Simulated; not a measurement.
# Ge3La3Ag3, r2SCAN: a self-consistent calculation at fixed positions

Program: an electronic-structure code (development build), plane waves with its own PAW datasets. The cell is a known structure type with other elements put in, at an estimated volume. It was generated, and needn't be a real material.

## Input

Lengths are in Å, energies in eV and positions fractional. Keys for the starting density, mixing and convergence are left out.

```yaml
crystal:
  lattice:
    - [7.34011, 0.0, 0.0]
    - [-3.670055, 6.356725, 0.0]
    - [0.0, 0.0, 4.307543]
  atoms:
    - { symbol: Ge, position: [0.0, 0.0, 0.0] }
    - { symbol: La, position: [0.58159, 0.0, 0.0] }
    - { symbol: La, position: [0.41841, 0.41841, 0.0] }
    - { symbol: La, position: [0.0, 0.58159, 0.0] }
    - { symbol: Ge, position: [0.3333, 0.6667, 0.5] }
    - { symbol: Ge, position: [0.6667, 0.3333, 0.5] }
    - { symbol: Ag, position: [0.25011, 0.0, 0.5] }
    - { symbol: Ag, position: [0.74989, 0.74989, 0.5] }
    - { symbol: Ag, position: [0.0, 0.25011, 0.5] }
kpoints:
  mp_grid: { grid: [3, 3, 4], shift: [0.0, 0.0, 0.0] }
magnetization:
  spin_polarized: false
scf:
  occupations: { method: fermi_dirac }
  lower_state_search: "off"
hamiltonian:
  pseudopotentials: { kind: paw }
  xc: r2scan
basis:
  ecutwfc: 500
```

## Result

- Free energy: -54520.5850 eV per cell, -6057.8428 eV per atom (its zero depends on the PAW datasets)
- Energy extrapolated to zero smearing: -54520.5513 eV per cell
- Valence electrons: 132
- k-points at the start of the run: 12
- Spin: not polarised

Electrons near each atom are the smooth valence density's integral over a sphere (radii in Å: Ge 1.40, La 1.40, Ag 1.40). The spheres may overlap, only waves up to 11 Å⁻¹ are summed, and the values aren't ionic charges.

| Atom | Electrons |
|---|---|
| Ge 1 | 13.01 |
| La 2 | 8.25 |
| La 3 | 8.25 |
| La 4 | 8.25 |
| Ge 5 | 13.16 |
| Ge 6 | 13.16 |
| Ag 7 | 18.07 |
| Ag 8 | 18.07 |
| Ag 9 | 18.07 |

Long-wave Fourier components of the smooth valence density, as the integral over the cell of the density times exp(-iG·r), in electrons:

| h k l | d, Å | Re | Im |
|---|---|---|---|
| 0 1 0 | 6.357 | 10.8 | 0.00 |
| 1 0 0 | 6.357 | 10.8 | 0.00 |
| 1 -1 0 | 6.357 | 10.8 | 0.00 |
| 0 0 1 | 4.308 | -38.6 | 0.00 |
| 1 1 0 | 3.670 | 11.7 | -18.9 |
| 1 -2 0 | 3.670 | 11.7 | -18.9 |
| 2 -1 0 | 3.670 | 11.7 | 18.9 |
| 0 1 1 | 3.566 | 3.44 | 0.00 |
| 0 1 -1 | 3.566 | 3.44 | 0.00 |
| 1 0 1 | 3.566 | 3.44 | 0.00 |
| 1 0 -1 | 3.566 | 3.44 | 0.00 |
| 1 -1 1 | 3.566 | 3.45 | 0.00 |
| 1 -1 -1 | 3.566 | 3.45 | 0.00 |
| 0 2 0 | 3.178 | -4.42 | 0.00 |

This state isn't known to be the ground state.
